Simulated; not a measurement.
# Cr2N2, a composed functional: a self-consistent calculation at fixed positions

Program: an electronic-structure code (development build), plane waves with its own PAW datasets. The cell is strained, with displaced atoms. It was generated, and needn't be a real material.

## Input

Lengths are in Å, energies in eV and positions fractional. Keys for the starting density, mixing and convergence are left out.

```yaml
crystal:
  lattice:
    - [-2.05214, 4.164859, 2.062334]
    - [2.075559, 0.006112, 2.073531]
    - [2.075963, 2.091487, 0.005708]
  atoms:
    - { symbol: Cr, position: [0.976167, 0.009545, 0.968936], spin: 3.0 }
    - { symbol: Cr, position: [0.493321, 0.503257, 0.003361], spin: 3.0 }
    - { symbol: "N", position: [0.298284, 0.788272, 0.374838] }
    - { symbol: "N", position: [0.775803, 0.196771, 0.515168] }
kpoints:
  mp_grid: { grid: [4, 7, 7], shift: [0, 0, 0] }
magnetization:
  spin_polarized: true
scf:
  occupations: { method: fermi_dirac }
hamiltonian:
  pseudopotentials: { kind: paw }
  xc:
    exchange: hjs_pbesol
    correlation: pbesol
    exx: { coeff: 0.257, omega: 0.207 }
basis:
  ecutwfc: 420
```

## Result

- Free energy: -7475.4725 eV per cell, -1868.8681 eV per atom (its zero depends on the PAW datasets)
- Energy extrapolated to zero smearing: -7475.4725 eV per cell
- Valence electrons: 38
- k-points at the start of the run: 99
- Spin: collinear
- Total spin moment of the cell: about 0.0 μB

Electrons near each atom are the smooth valence density's integral over a sphere (radii in Å: Cr 1.40, N 1.02). The spheres may overlap, only waves up to 11 Å⁻¹ are summed, and the values aren't ionic charges. The spin moments are the program's own, from other spheres that don't overlap.

| Atom | Electrons | Spin moment, μB |
|---|---|---|
| Cr 1 | 14.18 | -2.16 |
| Cr 2 | 14.48 | 2.14 |
| N 3 | 5.13 | -0.05 |
| N 4 | 5.18 | 0.06 |

Long-wave Fourier components of the smooth valence density, as its integral over the cell times exp(-iG·r), in electrons:

| h k l | d, Å | Re | Im |
|---|---|---|---|
| 1 0 0 | 4.772 | -0.74 | 1.38 |
| 1 0 1 | 2.514 | -2.64 | 2.35 |
| 0 1 1 | 2.506 | 0.76 | 1.79 |
| 0 1 0 | 2.498 | 1.64 | -0.24 |
| 1 1 1 | 2.404 | 10.1 | 1.35 |
| 0 0 1 | 2.396 | 10.9 | -0.36 |
| 1 -1 0 | 2.395 | 10.4 | 3.69 |
| 2 0 0 | 2.386 | 10.5 | 5.54 |
| 2 0 1 | 2.085 | 17.2 | 3.18 |
| 1 -1 -1 | 2.070 | 17.2 | -1.86 |
| 1 1 0 | 2.068 | 17.7 | 0.01 |
| 2 1 1 | 1.909 | -0.66 | 2.39 |
| 2 -1 0 | 1.902 | -0.90 | 1.83 |
| 1 0 -1 | 1.896 | 1.62 | -1.72 |

This state isn't known to be the ground state.
